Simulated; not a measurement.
# Ge4Si2, PBEsol: a self-consistent calculation at fixed positions

Program: an electronic-structure code (development build), plane waves with its own PAW datasets. The cell is a known structure type with other elements put in, at an estimated volume. It was generated, and needn't be a real material.

## Input

Lengths are in Å, energies in eV and positions fractional. Keys for the starting density, mixing and convergence are left out.

```yaml
crystal:
  lattice:
    - [3.730596, 0.0, 0.0]
    - [1.865298, -7.371503, 0.0]
    - [0.0, 0.0, -3.702341]
  atoms:
    - { symbol: Ge, position: [0.75, 0.5, 0.75] }
    - { symbol: Ge, position: [0.25, 0.5, 0.25] }
    - { symbol: Si, position: [0.106, 0.788, 0.75] }
    - { symbol: Si, position: [0.894, 0.212, 0.25] }
    - { symbol: Ge, position: [0.441, 0.118, 0.75] }
    - { symbol: Ge, position: [0.559, 0.882, 0.25] }
kpoints:
  mp_grid: { grid: [5, 3, 5], shift: [0.5, 0.5, 0.5] }
magnetization:
  spin_polarized: false
scf:
  occupations: { method: fermi_dirac }
  lower_state_search: "off"
hamiltonian:
  pseudopotentials: { kind: paw }
  xc: pbesol
basis:
  ecutwfc: 420
```

## Result

- Free energy: -18254.5356 eV per cell, -3042.4226 eV per atom (its zero depends on the PAW datasets)
- Energy extrapolated to zero smearing: -18254.4816 eV per cell
- Valence electrons: 64
- k-points at the start of the run: 24
- Spin: not polarised

Electrons near each atom are the smooth valence density's integral over a sphere (radii in Å: Ge 1.40, Si 1.40). The spheres may overlap, only waves up to 11 Å⁻¹ are summed, and the values aren't ionic charges.

| Atom | Electrons |
|---|---|
| Ge 1 | 13.02 |
| Ge 2 | 13.02 |
| Si 3 | 3.12 |
| Si 4 | 3.12 |
| Ge 5 | 12.97 |
| Ge 6 | 12.97 |

Long-wave Fourier components of the smooth valence density, as its integral over the cell times exp(-iG·r), in electrons:

| h k l | d, Å | Re | Im |
|---|---|---|---|
| 0 1 0 | 7.372 | -5.29 | 0.00 |
| 0 2 0 | 3.686 | 20.3 | 0.00 |
| 1 0 0 | 3.617 | -17.3 | 0.00 |
| 1 1 0 | 3.617 | -17.3 | 0.00 |
| 0 1 1 | 3.308 | 11.2 | 0.00 |
| 0 1 -1 | 3.308 | -11.2 | 0.00 |
| 1 2 0 | 2.971 | -9.37 | 0.00 |
| 1 -1 0 | 2.971 | -9.35 | 0.00 |
| 0 2 1 | 2.612 | 17.1 | 0.00 |
| 0 2 -1 | 2.612 | -17.1 | 0.00 |
| 1 0 1 | 2.587 | -10.5 | 0.00 |
| 1 0 -1 | 2.587 | 10.5 | 0.00 |
| 1 1 1 | 2.587 | 10.5 | 0.00 |
| 1 1 -1 | 2.587 | -10.5 | 0.00 |

This state isn't known to be the ground state.
